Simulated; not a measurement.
# MoNi2, HSE06: a self-consistent calculation at fixed positions

Program: an electronic-structure code (development build), plane waves with its own PAW datasets. The cell is a known structure type with other elements put in, at an estimated volume. It was generated, and needn't be a real material.

## Input

Lengths are in Å, energies in eV and positions fractional. Keys for the starting density, mixing and convergence are left out.

```yaml
crystal:
  lattice:
    - [0.0, 0.0, 3.690394]
    - [2.590346, 0.0, 0.0]
    - [1.295173, 3.882691, -1.845197]
  atoms:
    - { symbol: Mo, position: [0.0, 0.0, 0.0] }
    - { symbol: Ni, position: [0.353, 0.647, 0.706] }
    - { symbol: Ni, position: [0.647, 0.353, 0.294] }
kpoints:
  mp_grid: { grid: [4, 5, 3], shift: [0, 0, 0] }
magnetization:
  spin_polarized: false
scf:
  occupations: { method: fermi_dirac }
hamiltonian:
  pseudopotentials: { kind: paw }
  xc: hse06
basis:
  ecutwfc: 420
```

## Result

The hybrid ran on the mesh above. Its free energy and density were then corrected to a 5×7×5 mesh, by adding the change that a PBE run showed between the two meshes.

- Free energy: -16632.6591 eV per cell, -5544.2197 eV per atom (its zero depends on the PAW datasets)
- Valence electrons: 50
- k-points at the start of the run: 31
- Spin: not polarised

Electrons near each atom are the smooth valence density's integral over a sphere (radii in Å: Mo 1.40, Ni 1.38). The spheres may overlap, only waves up to 11 Å⁻¹ are summed, and the values aren't ionic charges.

| Atom | Electrons |
|---|---|
| Mo 1 | 12.95 |
| Ni 2 | 18.08 |
| Ni 3 | 18.08 |

Long-wave Fourier components of the smooth valence density, as its integral over the cell times exp(-iG·r), in electrons:

| h k l | d, Å | Re | Im |
|---|---|---|---|
| 0 0 1 | 3.883 | 1.36 | 0.00 |
| 1 0 0 | 3.333 | -8.79 | 0.00 |
| 1 0 -1 | 3.333 | -8.80 | 0.00 |
| 0 1 0 | 2.457 | -8.83 | 0.00 |
| 0 1 1 | 2.457 | -8.83 | 0.00 |
| 1 1 0 | 2.120 | 26.7 | 0.00 |
| 1 -1 -1 | 2.120 | 26.7 | 0.00 |
| 1 0 1 | 2.119 | 25.3 | 0.00 |
| 1 0 -2 | 2.119 | 25.3 | 0.00 |
| 0 0 2 | 1.941 | -13.3 | 0.00 |
| 1 1 1 | 1.861 | -1.65 | 0.00 |
| 1 1 -1 | 1.861 | -1.65 | 0.00 |
| 1 -1 0 | 1.861 | -1.65 | 0.00 |
| 1 -1 -2 | 1.861 | -1.65 | 0.00 |

This state isn't known to be the ground state.
